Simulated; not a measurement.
# Tl3Pt3, r2SCAN: a self-consistent calculation at fixed positions

Program: an electronic-structure code (development build), plane waves with its own PAW datasets. The cell is a crystal's, with a point defect. It was generated, and needn't be a real material.

## Input

Lengths are in Å, energies in eV and positions fractional. Keys for the starting density, mixing and convergence are left out.

```yaml
crystal:
  lattice:
    - [2.82875, 4.934666, 0.022928]
    - [-2.828899, 4.934753, -0.002139]
    - [0.020747, 0.009934, 4.68203]
  atoms:
    - { symbol: Tl, position: [0.506988, 0.536772, 0.018635] }
    - { symbol: Tl, position: [0.51028, 0.005337, 0.991369] }
    - { symbol: Tl, position: [0.998321, 0.492466, 0.006796] }
    - { symbol: Pt, position: [0.009898, 0.976838, 0.985712] }
    - { symbol: Pt, position: [0.321847, 0.339967, 0.465041] }
    - { symbol: Pt, position: [0.648105, 0.683658, 0.512751] }
kpoints:
  mp_grid: { grid: [4, 4, 4], shift: [0.5, 0.5, 0.5] }
magnetization:
  spin_polarized: false
scf:
  occupations: { method: fermi_dirac, width: 0.0117 }
  lower_state_search: "off"
hamiltonian:
  pseudopotentials: { kind: paw }
  xc: r2scan
basis:
  ecutwfc: 500
```

## Result

- Free energy: -71981.7101 eV per cell, -11996.9517 eV per atom (its zero depends on the PAW datasets)
- Energy extrapolated to zero smearing: -71981.7086 eV per cell
- Valence electrons: 93
- k-points at the start of the run: 32
- Spin: not polarised

Electrons near each atom are the smooth valence density's integral over a sphere (radii in Å: Tl 1.40, Pt 1.40). The spheres may overlap, only waves up to 11 Å⁻¹ are summed, and the values aren't ionic charges.

| Atom | Electrons |
|---|---|
| Tl 1 | 11.59 |
| Tl 2 | 11.57 |
| Tl 3 | 11.55 |
| Pt 4 | 16.92 |
| Pt 5 | 16.88 |
| Pt 6 | 16.94 |

Long-wave Fourier components of the smooth valence density, as its integral over the cell times exp(-iG·r), in electrons:

| h k l | d, Å | Re | Im |
|---|---|---|---|
| 1 1 0 | 4.935 | -10.5 | -1.38 |
| 0 1 0 | 4.908 | -8.87 | 4.66 |
| 1 0 0 | 4.908 | -10.4 | -1.18 |
| 0 0 1 | 4.682 | 14.7 | -1.75 |
| 1 0 1 | 3.404 | 13.6 | 2.94 |
| 1 1 1 | 3.404 | 18.8 | 0.73 |
| 0 1 -1 | 3.397 | 18.7 | -1.88 |
| 1 1 -1 | 3.389 | 13.3 | -1.34 |
| 0 1 1 | 3.378 | 12.4 | 5.57 |
| 1 0 -1 | 3.371 | 19.6 | -0.69 |
| 1 2 0 | 2.844 | 25.1 | 6.00 |
| 2 1 0 | 2.844 | 24.7 | 3.16 |
| 1 -1 0 | 2.829 | 23.8 | 2.93 |
| 2 2 0 | 2.467 | 15.5 | -2.13 |

This state isn't known to be the ground state.
